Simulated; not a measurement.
# Cu4Sb4S8, r2SCAN: a self-consistent calculation at fixed positions

Program: an electronic-structure code (development build), plane waves with its own PAW datasets. The cell is a slab in vacuum. It was generated, and needn't be a real material.

## Input

Lengths are in Å, energies in eV and positions fractional. Keys for the starting density, mixing and convergence are left out.

```yaml
crystal:
  lattice:
    - [3.662051, 0.0, 0.0]
    - [0.160367, 14.039877, 0.0]
    - [0.0, 0.0, 15.925782]
  atoms:
    - { symbol: Cu, position: [0.736822, 0.179482, 0.093352] }
    - { symbol: Cu, position: [0.264008, 0.677332, 0.094392] }
    - { symbol: Cu, position: [0.745354, 0.317014, 0.28443] }
    - { symbol: Cu, position: [0.21265, 0.816088, 0.283889] }
    - { symbol: Sb, position: [0.268971, 0.065994, 0.272262] }
    - { symbol: Sb, position: [0.773819, 0.559644, 0.283148] }
    - { symbol: Sb, position: [0.274071, 0.443675, 0.084171] }
    - { symbol: Sb, position: [0.760247, 0.923445, 0.09223] }
    - { symbol: S, position: [0.268068, 0.099507, 0.04283] }
    - { symbol: S, position: [0.701665, 0.589578, 0.133587] }
    - { symbol: S, position: [0.230348, 0.402445, 0.225988] }
    - { symbol: S, position: [0.700916, 0.904218, 0.330418] }
    - { symbol: S, position: [0.788385, 0.173184, 0.224452] }
    - { symbol: S, position: [0.267362, 0.672997, 0.317008] }
    - { symbol: S, position: [0.678789, 0.327529, 0.049806] }
    - { symbol: S, position: [0.223695, 0.823522, 0.140754] }
kpoints:
  mp_grid: { grid: [5, 2, 1], shift: [0.0, 0.0, 0.0] }
magnetization:
  spin_polarized: false
scf:
  occupations: { method: fermi_dirac }
  lower_state_search: "off"
hamiltonian:
  pseudopotentials: { kind: paw }
  xc: r2scan
basis:
  ecutwfc: 500
```

## Result

- Free energy: -59766.1323 eV per cell, -3735.3833 eV per atom (its zero depends on the PAW datasets)
- Energy extrapolated to zero smearing: -59765.9782 eV per cell
- Valence electrons: 184
- k-points at the start of the run: 6
- Spin: not polarised

Electrons near each atom are the smooth valence density's integral over a sphere (radii in Å: Cu 1.40, Sb 1.40, S 1.32). The spheres may overlap, only waves up to 11 Å⁻¹ are summed, and the values aren't ionic charges.

| Atom | Electrons |
|---|---|
| Cu 1 | 19.02 |
| Cu 2 | 18.73 |
| Cu 3 | 18.44 |
| Cu 4 | 18.91 |
| Sb 5 | 12.93 |
| Sb 6 | 13.06 |
| Sb 7 | 13.22 |
| Sb 8 | 13.00 |
| S 9 | 5.22 |
| S 10 | 5.59 |
| S 11 | 5.50 |
| S 12 | 5.21 |
| S 13 | 5.63 |
| S 14 | 5.54 |
| S 15 | 5.51 |
| S 16 | 5.61 |

Long-wave Fourier components of the smooth valence density, as its integral over the cell times exp(-iG·r), in electrons:

| h k l | d, Å | Re | Im |
|---|---|---|---|
| 0 0 1 | 15.926 | 58.4 | -136 |
| 0 1 0 | 14.040 | -1.43 | 0.77 |
| 0 1 1 | 10.532 | 2.32 | -5.30 |
| 0 1 -1 | 10.532 | -4.95 | -8.56 |
| 0 0 2 | 7.963 | -41.8 | -44.7 |
| 0 2 0 | 7.020 | -14.4 | -0.71 |
| 0 1 2 | 6.926 | -2.86 | -2.00 |
| 0 1 -2 | 6.926 | 5.20 | -6.77 |
| 0 2 1 | 6.424 | -0.32 | 0.77 |
| 0 2 -1 | 6.424 | -6.26 | -22.9 |
| 0 0 3 | 5.309 | 26.6 | -11.4 |
| 0 2 2 | 5.266 | -9.52 | -7.75 |
| 0 2 -2 | 5.266 | 20.5 | -13.8 |
| 0 1 3 | 4.965 | 6.10 | -0.73 |

This state isn't known to be the ground state.
